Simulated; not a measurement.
# AuF5Cu, r2SCAN +U with spin-orbit coupling: a self-consistent calculation at fixed positions

Program: an electronic-structure code (development build), plane waves with its own PAW datasets. The cell is strained, with displaced atoms. It was generated, and needn't be a real material.

## Input

Lengths are in Å, energies in eV and positions fractional. Keys for the starting density, mixing and convergence are left out.

```yaml
crystal:
  lattice:
    - [5.567084, 0.049303, 0.058432]
    - [0.076672, 5.058019, 0.071256]
    - [-0.541496, -1.090287, 3.47531]
  atoms:
    - { symbol: Au, position: [0.008179, 0.000503, 0.003592] }
    - { symbol: F, position: [0.137608, 0.269026, 0.801389] }
    - { symbol: F, position: [0.85929, 0.720642, 0.191188] }
    - { symbol: F, position: [0.502348, 0.506677, 0.492417] }
    - { symbol: F, position: [0.681956, 0.142245, 0.892325] }
    - { symbol: F, position: [0.307869, 0.858816, 0.105573] }
    - { symbol: Cu, position: [0.511227, 0.506777, 0.006258], spin: 1, spin_axis: [-0.3916, -0.82988, 0.39742] }
kpoints:
  mp_grid: { grid: [3, 4, 5], shift: [0.0, 0.0, 0.5] }
magnetization:
  noncollinear: true
  spin_orbit: true
scf:
  occupations: { method: fermi_dirac }
hamiltonian:
  pseudopotentials: { kind: paw_fr }
  xc: r2scan
  hubbard:
    projectors: all-electron-ortho-atomic
    sites: [{ species: Cu, l: d, u_eff: 4.26 }]
basis:
  ecutwfc: 500
```

## Result

- Free energy: -23811.7293 eV per cell, -3401.6756 eV per atom (its zero depends on the PAW datasets)
- Energy extrapolated to zero smearing: -23811.7293 eV per cell
- Valence electrons: 73
- k-points at the start of the run: 60
- Spin: spinor wavefunctions
- Total spin moment of the cell: about (-0.4, -0.8, 0.4) μB

Electrons near each atom are the smooth valence density's integral over a sphere (radii in Å: Au 1.40, F 0.96, Cu 1.40). The spheres may overlap, only waves up to 11 Å⁻¹ are summed, and the values aren't ionic charges. The spin moments are the program's own, under a smooth weight round each atom that overlaps its neighbours', so an atom can show some of a neighbour's spin and they needn't add up to the total.

| Atom | Electrons | Spin moment (x, y, z), μB |
|---|---|---|
| Au 1 | 18.28 | 0.00, -0.01, 0.00 |
| F 2 | 6.71 | 0.00, -0.01, 0.00 |
| F 3 | 6.71 | -0.01, -0.01, 0.01 |
| F 4 | 6.80 | -0.08, -0.16, 0.08 |
| F 5 | 6.73 | -0.02, -0.04, 0.02 |
| F 6 | 6.80 | -0.01, -0.03, 0.02 |
| Cu 7 | 18.79 | -0.34, -0.71, 0.34 |

Eigenvalues of the Hubbard occupation matrices (spin and orbital together):

- Cu 7 3d: 0.16 0.98 0.99 0.99 0.99 0.99 0.99 0.99 1.00 1.00

Long-wave Fourier components of the smooth valence density, as its integral over the cell times exp(-iG·r), in electrons:

| h k l | d, Å | Re | Im |
|---|---|---|---|
| 1 0 0 | 5.512 | -4.32 | 0.43 |
| 0 1 0 | 4.849 | -1.68 | 0.83 |
| 1 -1 0 | 3.671 | 31.1 | -1.49 |
| 1 1 0 | 3.611 | 29.8 | -3.03 |
| 0 0 1 | 3.496 | 35.1 | -1.01 |
| 0 1 -1 | 3.318 | -7.82 | -0.35 |
| 1 0 -1 | 3.157 | 0.36 | -0.08 |
| 1 1 -1 | 3.007 | 21.9 | -0.79 |
| 1 0 1 | 2.783 | 2.82 | 0.89 |
| 2 0 0 | 2.756 | 20.4 | -3.70 |
| 1 -1 1 | 2.703 | 4.52 | -2.47 |
| 0 1 1 | 2.516 | 19.3 | 1.38 |
| 0 2 0 | 2.424 | 15.9 | -2.14 |
| 2 -1 0 | 2.413 | 2.28 | 0.22 |

This state isn't known to be the ground state.
